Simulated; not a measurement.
# BaTiO3, r2SCAN: a self-consistent calculation at fixed positions

Program: an electronic-structure code (development build), plane waves with its own PAW datasets. The cell matches entry 9015616 of the Crystallography Open Database, at 0.992 times its volume per atom.

## Input

Lengths are in Å, energies in eV and positions fractional. Keys for the starting density, mixing and convergence are left out.

```yaml
crystal:
  lattice:
    - [3.99299569, 0.0, 0.0]
    - [0.01094122, 3.99297574, 0.0]
    - [0.01094122, 0.0109113, 3.99296577]
  atoms:
    - { symbol: Ba, position: [0.0, 0.0, 0.0] }
    - { symbol: Ti, position: [0.4847, 0.4847, 0.4847] }
    - { symbol: O, position: [0.5088, 0.5088, 0.0183] }
    - { symbol: O, position: [0.0183, 0.5088, 0.5088] }
    - { symbol: O, position: [0.5088, 0.0183, 0.5088] }
kpoints:
  mp_grid: { grid: [5, 5, 5], shift: [0.0, 0.0, 0.0] }
magnetization:
  spin_polarized: false
scf:
  occupations: { method: gaussian, width: 0.0568 }
  lower_state_search: "off"
hamiltonian:
  pseudopotentials: { kind: paw }
  xc: r2scan
basis:
  ecutwfc: 500
```

## Result

- Free energy: -10183.8212 eV per cell, -2036.7642 eV per atom (its zero depends on the PAW datasets)
- Energy extrapolated to zero smearing: -10183.8212 eV per cell
- Valence electrons: 40
- k-points at the start of the run: 19
- Spin: not polarised

Electrons near each atom are the smooth valence density's integral over a sphere (radii in Å: Ba 1.40, Ti 1.40, O 0.95). The spheres may overlap, only waves up to 11 Å⁻¹ are summed, and the values aren't ionic charges.

| Atom | Electrons |
|---|---|
| Ba 1 | 7.44 |
| Ti 2 | 11.95 |
| O 3 | 5.76 |
| O 4 | 5.76 |
| O 5 | 5.76 |

Long-wave Fourier components of the smooth valence density, as its integral over the cell times exp(-iG·r), in electrons:

| h k l | d, Å | Re | Im |
|---|---|---|---|
| 1 0 0 | 3.993 | -8.52 | -0.87 |
| 0 0 1 | 3.993 | -8.52 | -0.87 |
| 0 1 0 | 3.993 | -8.52 | -0.87 |
| 0 1 1 | 2.827 | 5.46 | 2.35 |
| 1 0 1 | 2.827 | 5.46 | 2.35 |
| 1 1 0 | 2.827 | 5.46 | 2.35 |
| 1 0 -1 | 2.820 | 5.47 | 0.00 |
| 1 -1 0 | 2.820 | 5.47 | 0.00 |
| 0 1 -1 | 2.820 | 5.47 | 0.00 |
| 1 1 1 | 2.312 | 7.06 | -4.13 |
| 1 1 -1 | 2.303 | 7.05 | -1.38 |
| 1 -1 1 | 2.303 | 7.05 | -1.38 |
| 1 -1 -1 | 2.303 | 7.05 | 1.38 |
| 2 0 0 | 1.996 | 14.6 | -0.49 |

This state isn't known to be the ground state.
